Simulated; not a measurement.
# BAlCH3, r2SCANh: a self-consistent calculation at fixed positions

Program: an electronic-structure code (development build), plane waves with its own PAW datasets. The system is an isolated atom, molecule or cluster in a periodic box.

## Input

Lengths are in Å, energies in eV and positions fractional. Keys for the starting density, mixing and convergence are left out.

```yaml
crystal:
  lattice:
    - [9.722591, 0.0, 0.0]
    - [0.0, 10.264645, 0.0]
    - [0.0, 0.0, 11.746561]
  atoms:
    - { symbol: B, position: [0.541914931, 0.616051606, 0.677035643], spin: 1.0 }
    - { symbol: Al, position: [0.524991011, 0.560593897, 0.536997016] }
    - { symbol: C, position: [0.518928132, 0.489700035, 0.380172426] }
    - { symbol: H, position: [0.532255801, 0.383948394, 0.377590221] }
    - { symbol: H, position: [0.586737769, 0.536432812, 0.322964357] }
    - { symbol: H, position: [0.413262231, 0.507573656, 0.345921235] }
kpoints:
  mp_grid: { grid: [1, 1, 1], shift: [0, 0, 0] }
magnetization:
  spin_polarized: true
scf:
  occupations: { method: fermi_dirac, width: 0.014 }
hamiltonian:
  pseudopotentials: { kind: paw }
  xc: r2scanh
basis:
  ecutwfc: 500
```

## Result

- Free energy: -989.9601 eV per cell, -164.9934 eV per atom (its zero depends on the PAW datasets)
- Valence electrons: 13
- k-points at the start of the run: 1
- Spin: collinear
- Total spin moment of the cell: about 3.0 μB

Electrons near each atom are the smooth valence density's integral over a sphere (radii in Å: B 1.15, Al 1.40, C 1.06, H 0.66). The spheres may overlap, only waves up to 11 Å⁻¹ are summed, and the values aren't ionic charges. The spin moments are the program's own, from other spheres that don't overlap.

| Atom | Electrons | Spin moment, μB |
|---|---|---|
| B 1 | 2.44 | 0.63 |
| Al 2 | 2.46 | 0.07 |
| C 3 | 4.46 | 0.01 |
| H 4 | 0.86 | 0.00 |
| H 5 | 0.91 | 0.00 |
| H 6 | 0.83 | 0.00 |

Long-wave Fourier components of the smooth valence density, as its integral over the cell times exp(-iG·r), in electrons:

| h k l | d, Å | Re | Im |
|---|---|---|---|
| 0 0 1 | 11.747 | -8.23 | -1.61 |
| 0 1 0 | 10.265 | -10.9 | 2.27 |
| 1 0 0 | 9.723 | -11.6 | 1.80 |
| 0 1 1 | 7.729 | 4.71 | 1.10 |
| 0 1 -1 | 7.729 | 9.28 | -3.36 |
| 1 0 1 | 7.490 | 7.09 | 0.52 |
| 1 0 -1 | 7.490 | 7.63 | -2.64 |
| 1 1 0 | 7.059 | 9.21 | -3.31 |
| 1 -1 0 | 7.059 | 10.3 | 0.50 |
| 1 1 1 | 6.050 | -3.89 | -0.78 |
| 1 1 -1 | 6.050 | -8.18 | 4.33 |
| 1 -1 1 | 6.050 | -8.46 | -1.73 |
| 1 -1 -1 | 6.050 | -4.58 | 1.57 |
| 0 0 2 | 5.873 | -0.61 | 3.02 |

This state isn't known to be the ground state.
